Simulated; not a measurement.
# Dy2Rh2, PBE: a self-consistent calculation at fixed positions

Program: an electronic-structure code (development build), plane waves with its own PAW datasets. The cell matches entry 1524191 of the Crystallography Open Database, at 0.976 times its volume per atom.

## Input

Lengths are in Å, energies in eV and positions fractional. Keys for the starting density, mixing and convergence are left out.

```yaml
crystal:
  lattice:
    - [3.36613543, 0.0, 0.0]
    - [0.0, 6.73227087, 0.0]
    - [0.0, 0.0, 3.36613543]
  atoms:
    - { symbol: Dy, position: [0.0, 0.0, 0.0] }
    - { symbol: Dy, position: [0.0, 0.5, 0.0] }
    - { symbol: Rh, position: [0.5, 0.25, 0.5] }
    - { symbol: Rh, position: [0.5, 0.75, 0.5] }
kpoints:
  mp_grid: { grid: [5, 3, 5], shift: [0.5, 0.0, 0.5] }
magnetization:
  spin_polarized: true
scf:
  occupations: { method: fermi_dirac }
hamiltonian:
  pseudopotentials: { kind: paw }
  xc: pbe
basis:
  ecutwfc: 420
```

## Result

- Free energy: -34019.2882 eV per cell, -8504.8221 eV per atom (its zero depends on the PAW datasets)
- Energy extrapolated to zero smearing: -34019.1049 eV per cell
- Valence electrons: 74
- k-points at the start of the run: 38 (the crystal's symmetry wasn't imposed)
- Spin: collinear
- Total spin moment of the cell: about 9.6 μB

Electrons near each atom are the smooth valence density's integral over a sphere (radii in Å: Dy 1.40, Rh 1.40). The spheres may overlap, only waves up to 11 Å⁻¹ are summed, and the values aren't ionic charges. The spin moments are the program's own, from other spheres that don't overlap.

| Atom | Electrons | Spin moment, μB |
|---|---|---|
| Dy 1 | 18.00 | 4.76 |
| Dy 2 | 18.00 | 4.76 |
| Rh 3 | 16.30 | 0.00 |
| Rh 4 | 16.30 | 0.00 |

Long-wave Fourier components of the smooth valence density, as its integral over the cell times exp(-iG·r), in electrons:

| h k l | d, Å | Re | Im |
|---|---|---|---|
| 0 2 0 | 3.366 | 3.69 | 0.00 |
| 0 0 1 | 3.366 | 3.69 | 0.00 |
| 1 0 0 | 3.366 | 3.69 | 0.00 |
| 0 2 1 | 2.380 | 37.6 | 0.00 |
| 0 2 -1 | 2.380 | 37.6 | 0.00 |
| 1 2 0 | 2.380 | 37.6 | 0.00 |
| 1 -2 0 | 2.380 | 37.6 | 0.00 |
| 1 0 1 | 2.380 | 37.7 | 0.00 |
| 1 0 -1 | 2.380 | 37.7 | 0.00 |
| 1 2 1 | 1.943 | 3.93 | 0.00 |
| 1 2 -1 | 1.943 | 3.94 | 0.00 |
| 1 -2 1 | 1.943 | 3.93 | 0.00 |
| 1 -2 -1 | 1.943 | 3.93 | 0.00 |
| 0 4 0 | 1.683 | 23.1 | 0.00 |

This state isn't known to be the ground state. An open f shell has many self-consistent states, and a run often ends in a higher one.
